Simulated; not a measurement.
# Ni2Ga3, LDA: a self-consistent calculation at fixed positions

Program: an electronic-structure code (development build), plane waves with its own PAW datasets. The cell is a known structure type with other elements put in, then strained and with its atoms displaced. It was generated, and needn't be a real material.

## Input

Lengths are in Å, energies in eV and positions fractional. Keys for the starting density, mixing and convergence are left out.

```yaml
crystal:
  lattice:
    - [1.898223, 3.30633, 0.003359]
    - [-2.070214, 3.40563, 0.113061]
    - [-0.129943, 0.079617, 4.950354]
  atoms:
    - { symbol: Ni, position: [0.367595, 0.360419, 0.163226] }
    - { symbol: Ni, position: [0.702196, 0.624917, 0.874177] }
    - { symbol: Ga, position: [0.332373, 0.367438, 0.618751] }
    - { symbol: Ga, position: [0.649537, 0.624402, 0.372499] }
    - { symbol: Ga, position: [0.00416, 0.994779, 0.040573] }
kpoints:
  mp_grid: { grid: [5, 5, 4], shift: [0.0, 0.5, 0.0] }
magnetization:
  spin_polarized: true
  magnetic_field: 41.88
scf:
  occupations: { method: fermi_dirac, width: 0.0161 }
hamiltonian:
  pseudopotentials: { kind: paw }
  xc: lda
basis:
  ecutwfc: 420
```

## Result

- Free energy: -22668.8003 eV per cell, -4533.7601 eV per atom (its zero depends on the PAW datasets)
- Energy extrapolated to zero smearing: -22668.7993 eV per cell
- Valence electrons: 75
- k-points at the start of the run: 51
- Spin: collinear, with every site's spin moment under 0.01 μB

Electrons near each atom are the smooth valence density's integral over a sphere (radii in Å: Ni 1.38, Ga 1.40). The spheres may overlap, only waves up to 11 Å⁻¹ are summed, and the values aren't ionic charges.

| Atom | Electrons |
|---|---|
| Ni 1 | 18.42 |
| Ni 2 | 18.10 |
| Ga 3 | 12.44 |
| Ga 4 | 12.66 |
| Ga 5 | 12.58 |

Long-wave Fourier components of the smooth valence density, as its integral over the cell times exp(-iG·r), in electrons:

| h k l | d, Å | Re | Im |
|---|---|---|---|
| 0 0 1 | 4.943 | 14.5 | -5.57 |
| 0 1 0 | 3.486 | -23.4 | -0.94 |
| 1 1 0 | 3.352 | -3.41 | 1.23 |
| 1 0 0 | 3.338 | -14.7 | 2.27 |
| 0 1 1 | 2.937 | -0.19 | 0.92 |
| 1 1 1 | 2.815 | 13.8 | -7.44 |
| 1 0 -1 | 2.804 | 15.0 | 0.83 |
| 0 1 -1 | 2.768 | 12.5 | 3.17 |
| 1 1 -1 | 2.734 | -1.56 | 4.41 |
| 1 0 1 | 2.731 | 0.72 | 7.60 |
| 0 0 2 | 2.471 | 1.67 | -2.54 |
| 0 1 2 | 2.079 | -15.7 | -1.92 |
| 1 1 2 | 2.020 | 38.7 | -9.90 |
| 1 0 -2 | 2.014 | 37.8 | 3.63 |

This state isn't known to be the ground state.
